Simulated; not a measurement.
# Ti2O2Cl2, PBEsol: a self-consistent calculation at fixed positions

Program: an electronic-structure code (development build), plane waves with its own PAW datasets. The cell is a known structure type with other elements put in, then strained and with its atoms displaced. It was generated, and needn't be a real material.

## Input

Lengths are in Å, energies in eV and positions fractional. Keys for the starting density, mixing and convergence are left out.

```yaml
crystal:
  lattice:
    - [3.591966, 0.000287, -0.00074]
    - [0.000265, 3.309691, -0.001668]
    - [-0.001667, -0.00408, 8.095055]
  atoms:
    - { symbol: Ti, position: [0.268331, 0.763734, 0.126706] }
    - { symbol: Ti, position: [0.730419, 0.269533, 0.886049] }
    - { symbol: O, position: [0.259303, 0.259631, 0.956625] }
    - { symbol: O, position: [0.712076, 0.803052, 0.053173] }
    - { symbol: Cl, position: [0.262504, 0.250245, 0.34847] }
    - { symbol: Cl, position: [0.740541, 0.750478, 0.673385] }
kpoints:
  mp_grid: { grid: [5, 5, 3], shift: [0.0, 0.0, 0.0] }
magnetization:
  spin_polarized: false
scf:
  occupations: { method: fermi_dirac }
  lower_state_search: "off"
hamiltonian:
  pseudopotentials: { kind: paw }
  xc: pbesol
basis:
  ecutwfc: 420
```

## Result

- Free energy: -8199.2001 eV per cell, -1366.5334 eV per atom (its zero depends on the PAW datasets)
- Energy extrapolated to zero smearing: -8199.1143 eV per cell
- Valence electrons: 50
- k-points at the start of the run: 38
- Spin: not polarised

Electrons near each atom are the smooth valence density's integral over a sphere (radii in Å: Ti 1.40, O 0.95, Cl 1.28). The spheres may overlap, only waves up to 11 Å⁻¹ are summed, and the values aren't ionic charges.

| Atom | Electrons |
|---|---|
| Ti 1 | 11.86 |
| Ti 2 | 11.81 |
| O 3 | 5.83 |
| O 4 | 5.86 |
| Cl 5 | 6.23 |
| Cl 6 | 6.26 |

Long-wave Fourier components of the smooth valence density, as its integral over the cell times exp(-iG·r), in electrons:

| h k l | d, Å | Re | Im |
|---|---|---|---|
| 0 0 1 | 8.095 | 20.3 | -0.52 |
| 0 0 2 | 4.048 | 5.10 | 0.02 |
| 1 0 0 | 3.592 | -4.03 | -0.14 |
| 0 1 0 | 3.310 | 1.00 | -0.23 |
| 1 0 -1 | 3.284 | 12.1 | 0.30 |
| 1 0 1 | 3.283 | -16.9 | 1.02 |
| 0 1 -1 | 3.065 | -5.57 | 1.34 |
| 0 1 1 | 3.062 | 7.38 | -1.89 |
| 0 0 3 | 2.698 | 2.44 | -0.67 |
| 1 0 -2 | 2.687 | 2.52 | -0.41 |
| 1 0 2 | 2.686 | -4.30 | 0.34 |
| 0 1 -2 | 2.563 | -21.0 | 0.17 |
| 0 1 2 | 2.561 | 22.3 | -4.37 |
| 1 1 0 | 2.434 | -0.35 | -0.35 |

This state isn't known to be the ground state.
